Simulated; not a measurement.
# Cd4As4Ru2, r2SCAN: a self-consistent calculation at fixed positions

Program: an electronic-structure code (development build), plane waves with its own PAW datasets. The cell is a known structure type with other elements put in, at an estimated volume. It was generated, and needn't be a real material.

## Input

Lengths are in Å, energies in eV and positions fractional. Keys for the starting density, mixing and convergence are left out.

```yaml
crystal:
  lattice:
    - [6.206167, 0.0, 0.0]
    - [3.103083, -6.513352, 0.0]
    - [0.0, 0.0, -5.397059]
  atoms:
    - { symbol: Cd, position: [0.40888, 0.18224, 0.75] }
    - { symbol: Cd, position: [0.59112, 0.81776, 0.25] }
    - { symbol: Cd, position: [0.79154, 0.41692, 0.75] }
    - { symbol: Cd, position: [0.20846, 0.58308, 0.25] }
    - { symbol: As, position: [0.28591, 0.79504, 0.75] }
    - { symbol: As, position: [0.71409, 0.20496, 0.25] }
    - { symbol: As, position: [0.08095, 0.20496, 0.25] }
    - { symbol: As, position: [0.91905, 0.79504, 0.75] }
    - { symbol: Ru, position: [0.0, 0.0, 0.0] }
    - { symbol: Ru, position: [0.0, 0.0, 0.5] }
kpoints:
  mp_grid: { grid: [3, 3, 4], shift: [0.0, 0.0, 0.5] }
magnetization:
  spin_polarized: false
scf:
  occupations: { method: fermi_dirac }
  lower_state_search: "off"
hamiltonian:
  pseudopotentials: { kind: paw }
  xc: r2scan
basis:
  ecutwfc: 500
```

## Result

- Free energy: -64305.6287 eV per cell, -6430.5629 eV per atom (its zero depends on the PAW datasets)
- Energy extrapolated to zero smearing: -64305.5415 eV per cell
- Valence electrons: 172
- k-points at the start of the run: 8
- Spin: not polarised

Electrons near each atom are the smooth valence density's integral over a sphere (radii in Å: Cd 1.40, As 1.40, Ru 1.40). The spheres may overlap, only waves up to 11 Å⁻¹ are summed, and the values aren't ionic charges.

| Atom | Electrons |
|---|---|
| Cd 1 | 18.56 |
| Cd 2 | 18.56 |
| Cd 3 | 18.56 |
| Cd 4 | 18.56 |
| As 5 | 14.73 |
| As 6 | 14.73 |
| As 7 | 14.73 |
| As 8 | 14.73 |
| Ru 9 | 16.10 |
| Ru 10 | 16.10 |

Long-wave Fourier components of the smooth valence density, as its integral over the cell times exp(-iG·r), in electrons:

| h k l | d, Å | Re | Im |
|---|---|---|---|
| 0 1 0 | 6.513 | 27.3 | 0.00 |
| 1 0 0 | 5.603 | 24.1 | 0.00 |
| 1 1 0 | 5.603 | 24.1 | 0.00 |
| 0 1 1 | 4.156 | -0.74 | 0.00 |
| 0 1 -1 | 4.156 | 0.74 | 0.00 |
| 1 0 1 | 3.887 | -1.87 | 0.00 |
| 1 0 -1 | 3.887 | 1.87 | 0.00 |
| 1 1 1 | 3.887 | 1.87 | 0.00 |
| 1 1 -1 | 3.887 | -1.87 | 0.00 |
| 1 2 0 | 3.558 | -0.61 | 0.00 |
| 1 -1 0 | 3.558 | -0.61 | 0.00 |
| 0 2 0 | 3.257 | -19.3 | 0.00 |
| 2 1 0 | 3.103 | 47.3 | 0.00 |
| 1 2 1 | 2.970 | -60.5 | 0.00 |

This state isn't known to be the ground state.
